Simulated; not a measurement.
# Tm2O2, PBE +U: a self-consistent calculation at fixed positions

Program: an electronic-structure code (development build), plane waves with its own PAW datasets. The cell is a known structure type with other elements put in, at an estimated volume. It was generated, and needn't be a real material.

## Input

Lengths are in Å, energies in eV and positions fractional. Keys for the starting density, mixing and convergence are left out.

```yaml
crystal:
  lattice:
    - [0.0, 2.612016, 2.612016]
    - [2.612016, 0.0, 2.612016]
    - [5.224032, 5.224032, 0.0]
  atoms:
    - { symbol: Tm, position: [0.0, 0.0, 0.0], spin: 2.0 }
    - { symbol: Tm, position: [0.0, 0.0, 0.5], spin: 2.0 }
    - { symbol: O, position: [0.25, 0.25, 0.125], spin: 0.0 }
    - { symbol: O, position: [0.25, 0.25, 0.625], spin: 0.0 }
kpoints:
  mp_grid: { grid: [6, 6, 3], shift: [0.0, 0.0, 0.0] }
magnetization:
  spin_polarized: true
scf:
  occupations: { method: gaussian, width: 0.063 }
hamiltonian:
  pseudopotentials: { kind: paw }
  xc: pbe
  hubbard:
    projectors: all-electron-ortho-atomic
    sites: [{ species: Tm, l: f, u_eff: 4.15 }]
    double_counting: amf
basis:
  ecutwfc: 420
```

## Result

- Free energy: -26967.8511 eV per cell, -6741.9628 eV per atom (its zero depends on the PAW datasets)
- Energy extrapolated to zero smearing: -26967.8483 eV per cell
- Valence electrons: 58
- k-points at the start of the run: 56 (the crystal's symmetry wasn't imposed)
- Spin: collinear
- Total spin moment of the cell: about 2.2 μB

Electrons near each atom are the smooth valence density's integral over a sphere (radii in Å: Tm 1.40, O 0.95). The spheres may overlap, only waves up to 11 Å⁻¹ are summed, and the values aren't ionic charges. The spin moments are the program's own, from other spheres that don't overlap.

| Atom | Electrons | Spin moment, μB |
|---|---|---|
| Tm 1 | 20.98 | 1.54 |
| Tm 2 | 20.98 | 1.54 |
| O 3 | 5.72 | -0.03 |
| O 4 | 5.72 | -0.03 |

Long-wave Fourier components of the smooth valence density, as its integral over the cell times exp(-iG·r), in electrons:

| h k l | d, Å | Re | Im |
|---|---|---|---|
| 0 0 2 | 3.016 | 31.6 | -9.07 |
| 0 1 0 | 3.016 | 31.6 | -9.07 |
| 1 0 0 | 3.016 | 31.6 | -9.07 |
| 1 1 2 | 3.016 | 31.6 | 9.06 |
| 0 1 2 | 2.612 | 20.6 | -0.01 |
| 1 0 2 | 2.612 | 20.6 | -0.01 |
| 1 1 0 | 2.612 | 20.6 | -0.01 |
| 0 1 -2 | 1.847 | 26.7 | 0.00 |
| 1 0 -2 | 1.847 | 26.7 | 0.00 |
| 1 1 4 | 1.847 | 26.7 | 0.00 |
| 1 -1 0 | 1.847 | 26.7 | 0.00 |
| 1 2 2 | 1.847 | 26.7 | 0.00 |
| 2 1 2 | 1.847 | 26.7 | 0.00 |
| 1 1 -2 | 1.575 | 17.4 | -3.92 |

This state isn't known to be the ground state. An open f shell has many self-consistent states, and a run often ends in a higher one.
